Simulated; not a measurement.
# MgSeZn3Ti, r2SCAN: a self-consistent calculation at fixed positions

Program: an electronic-structure code (development build), plane waves with its own PAW datasets. The cell is a stack of two films. It was generated, and needn't be a real material.

## Input

Lengths are in Å, energies in eV and positions fractional. Keys for the starting density, mixing and convergence are left out.

```yaml
crystal:
  lattice:
    - [3.982402, 0.01871, 0.029357]
    - [0.022547, 4.765082, 0.094944]
    - [0.045277, 0.121514, 6.194522]
  atoms:
    - { symbol: Mg, position: [0.609026, 0.223302, 0.174507] }
    - { symbol: Se, position: [0.592162, 0.69033, 0.196344] }
    - { symbol: Zn, position: [0.699414, 0.217546, 0.53145] }
    - { symbol: Zn, position: [0.64449, 0.663641, 0.81458] }
    - { symbol: Zn, position: [0.166618, 0.678211, 0.537199] }
    - { symbol: Ti, position: [0.178132, 0.176472, 0.772524] }
kpoints:
  mp_grid: { grid: [5, 4, 3], shift: [0.5, 0.5, 0.5] }
magnetization:
  spin_polarized: false
scf:
  occupations: { method: methfessel_paxton, width: 0.0101 }
  lower_state_search: "off"
hamiltonian:
  pseudopotentials: { kind: paw }
  xc: r2scan
basis:
  ecutwfc: 500
```

## Result

- Free energy: -19883.7779 eV per cell, -3313.9630 eV per atom (its zero depends on the PAW datasets)
- Energy extrapolated to zero smearing: -19883.7780 eV per cell
- Valence electrons: 74
- k-points at the start of the run: 30
- Spin: not polarised

Electrons near each atom are the smooth valence density's integral over a sphere (radii in Å: Mg 1.40, Se 1.40, Zn 1.40, Ti 1.40). The spheres may overlap, only waves up to 11 Å⁻¹ are summed, and the values aren't ionic charges.

| Atom | Electrons |
|---|---|
| Mg 1 | 9.32 |
| Se 2 | 15.24 |
| Zn 3 | 11.46 |
| Zn 4 | 11.30 |
| Zn 5 | 11.17 |
| Ti 6 | 10.70 |

Long-wave Fourier components of the smooth valence density, as its integral over the cell times exp(-iG·r), in electrons:

| h k l | d, Å | Re | Im |
|---|---|---|---|
| 0 0 1 | 6.190 | -6.71 | 3.40 |
| 0 1 0 | 4.762 | -6.98 | 3.66 |
| 1 0 0 | 3.982 | -17.1 | 12.6 |
| 0 1 1 | 3.849 | 3.89 | 5.30 |
| 0 1 -1 | 3.705 | -4.27 | 1.55 |
| 1 0 1 | 3.371 | 1.59 | 18.5 |
| 1 0 -1 | 3.327 | -20.0 | -7.72 |
| 0 0 2 | 3.095 | -10.5 | -11.8 |
| 1 1 0 | 3.068 | 5.98 | -7.03 |
| 1 -1 0 | 3.041 | 2.38 | 1.05 |
| 1 1 1 | 2.790 | -6.49 | -20.1 |
| 1 -1 -1 | 2.745 | 18.9 | -5.42 |
| 1 -1 1 | 2.715 | 20.9 | 8.74 |
| 1 1 -1 | 2.710 | -17.3 | -9.18 |

This state isn't known to be the ground state.
